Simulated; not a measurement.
# Ba2Cl4, a composed functional: a self-consistent calculation at fixed positions

Program: an electronic-structure code (development build), plane waves with its own PAW datasets. The cell is strained, with displaced atoms. It was generated, and needn't be a real material.

## Input

Lengths are in Å, energies in eV and positions fractional. Keys for the starting density, mixing and convergence are left out.

```yaml
crystal:
  lattice:
    - [-3.716326, -0.003124, 3.69017]
    - [3.713931, -0.002575, 3.687775]
    - [0.00055, 7.462697, -0.005699]
  atoms:
    - { symbol: Ba, position: [0.970211, 0.936234, 0.956303] }
    - { symbol: Ba, position: [0.529754, 0.43308, 0.558521] }
    - { symbol: Cl, position: [0.023885, 0.48886, 0.211691] }
    - { symbol: Cl, position: [0.475644, 0.025062, 0.777776] }
    - { symbol: Cl, position: [0.999592, 0.511717, 0.76955] }
    - { symbol: Cl, position: [0.572765, 0.016149, 0.279] }
kpoints:
  mp_grid: { grid: [4, 4, 3], shift: [0.0, 0.5, 0.5] }
magnetization:
  spin_polarized: false
scf:
  occupations: { method: fermi_dirac }
  lower_state_search: "off"
hamiltonian:
  pseudopotentials: { kind: paw }
  xc: { exchange: { rpw86: 0.77, rpbe: 0.23 }, correlation: pbe }
basis:
  ecutwfc: 420
```

## Result

- Free energy: -16372.8136 eV per cell, -2728.8023 eV per atom (its zero depends on the PAW datasets)
- Energy extrapolated to zero smearing: -16372.8136 eV per cell
- Valence electrons: 48
- k-points at the start of the run: 24
- Spin: not polarised

Electrons near each atom are the smooth valence density's integral over a sphere (radii in Å: Ba 1.40, Cl 1.28). The spheres may overlap, only waves up to 11 Å⁻¹ are summed, and the values aren't ionic charges.

| Atom | Electrons |
|---|---|
| Ba 1 | 7.39 |
| Ba 2 | 7.35 |
| Cl 3 | 6.20 |
| Cl 4 | 6.32 |
| Cl 5 | 6.33 |
| Cl 6 | 6.21 |

Long-wave Fourier components of the smooth valence density, as the integral over the cell of the density times exp(-iG·r), in electrons:

| h k l | d, Å | Re | Im |
|---|---|---|---|
| 0 0 1 | 7.463 | 2.52 | 4.87 |
| 1 0 0 | 5.237 | 0.63 | 3.28 |
| 0 1 0 | 5.234 | -0.01 | -1.57 |
| 1 0 -1 | 4.289 | 10.6 | 0.08 |
| 0 1 -1 | 4.287 | 7.94 | 4.63 |
| 1 0 1 | 4.284 | 13.8 | -1.49 |
| 0 1 1 | 4.283 | 7.49 | 3.51 |
| 0 0 2 | 3.731 | -9.63 | 1.49 |
| 1 -1 0 | 3.715 | -9.19 | -2.92 |
| 1 1 0 | 3.689 | -9.01 | 6.91 |
| 1 -1 -1 | 3.326 | -5.59 | -0.99 |
| 1 -1 1 | 3.326 | 4.23 | 3.11 |
| 1 1 -1 | 3.309 | -3.10 | -0.58 |
| 1 1 1 | 3.305 | -0.76 | 2.65 |

This state isn't known to be the ground state.
